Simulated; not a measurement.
# Cu4Pb2O4, PBE: a self-consistent calculation at fixed positions

Program: an electronic-structure code (development build), plane waves with its own PAW datasets. The cell is strained, with displaced atoms. It was generated, and needn't be a real material.

## Input

Lengths are in Å, energies in eV and positions fractional. Keys for the starting density, mixing and convergence are left out.

```yaml
crystal:
  lattice:
    - [4.173676, 4.22164, 0.071321]
    - [4.034917, -4.084001, 0.000561]
    - [4.027319, 0.030397, -4.400045]
  atoms:
    - { symbol: Cu, position: [0.007297, 0.997734, 0.998138] }
    - { symbol: Cu, position: [0.999049, 0.00181, 0.50123] }
    - { symbol: Pb, position: [0.371297, 0.628175, 0.749462] }
    - { symbol: Pb, position: [0.628466, 0.368414, 0.24796] }
    - { symbol: O, position: [0.349251, 0.979286, 0.796386] }
    - { symbol: O, position: [0.012958, 0.651915, 0.707091] }
    - { symbol: O, position: [0.637045, 0.00926, 0.225948] }
    - { symbol: O, position: [0.99212, 0.349583, 0.291572] }
    - { symbol: Cu, position: [0.508018, 0.995382, 0.006652] }
    - { symbol: Cu, position: [0.989895, 0.495421, 0.507762] }
kpoints:
  mp_grid: { grid: [4, 4, 4], shift: [0.5, 0.5, 0.0] }
magnetization:
  spin_polarized: false
scf:
  occupations: { method: fermi_dirac, width: 0.0202 }
  lower_state_search: "off"
hamiltonian:
  pseudopotentials: { kind: paw }
  xc: pbe
basis:
  ecutwfc: 420
```

## Result

- Free energy: -52579.8269 eV per cell, -5257.9827 eV per atom (its zero depends on the PAW datasets)
- Energy extrapolated to zero smearing: -52579.8269 eV per cell
- Valence electrons: 128
- k-points at the start of the run: 32
- Spin: not polarised

Electrons near each atom are the smooth valence density's integral over a sphere (radii in Å: Cu 1.40, Pb 1.40, O 0.95). The spheres may overlap, only waves up to 11 Å⁻¹ are summed, and the values aren't ionic charges.

| Atom | Electrons |
|---|---|
| Cu 1 | 18.73 |
| Cu 2 | 19.13 |
| Pb 3 | 11.99 |
| Pb 4 | 11.99 |
| O 5 | 5.70 |
| O 6 | 5.72 |
| O 7 | 5.71 |
| O 8 | 5.72 |
| Cu 9 | 18.88 |
| Cu 10 | 19.02 |

Long-wave Fourier components of the smooth valence density, as the integral over the cell of the density times exp(-iG·r), in electrons:

| h k l | d, Å | Re | Im |
|---|---|---|---|
| 1 0 0 | 5.003 | 23.3 | 0.78 |
| 1 0 1 | 4.864 | -13.9 | 0.73 |
| 0 1 0 | 4.833 | 23.8 | 0.31 |
| 0 1 1 | 4.805 | 13.0 | -0.12 |
| 0 0 1 | 4.435 | -0.35 | 0.28 |
| 1 -1 0 | 4.151 | -14.6 | 0.06 |
| 1 1 1 | 4.101 | 0.43 | 1.82 |
| 1 -1 -1 | 3.056 | 2.20 | -0.44 |
| 1 1 0 | 3.050 | 5.67 | -1.69 |
| 1 -1 1 | 3.006 | -1.81 | 0.37 |
| 1 1 2 | 2.973 | 0.45 | 0.22 |
| 2 0 1 | 2.967 | -24.9 | -4.66 |
| 0 2 1 | 2.870 | 23.1 | 1.48 |
| 1 0 -1 | 2.679 | -46.9 | -3.12 |

This state isn't known to be the ground state.
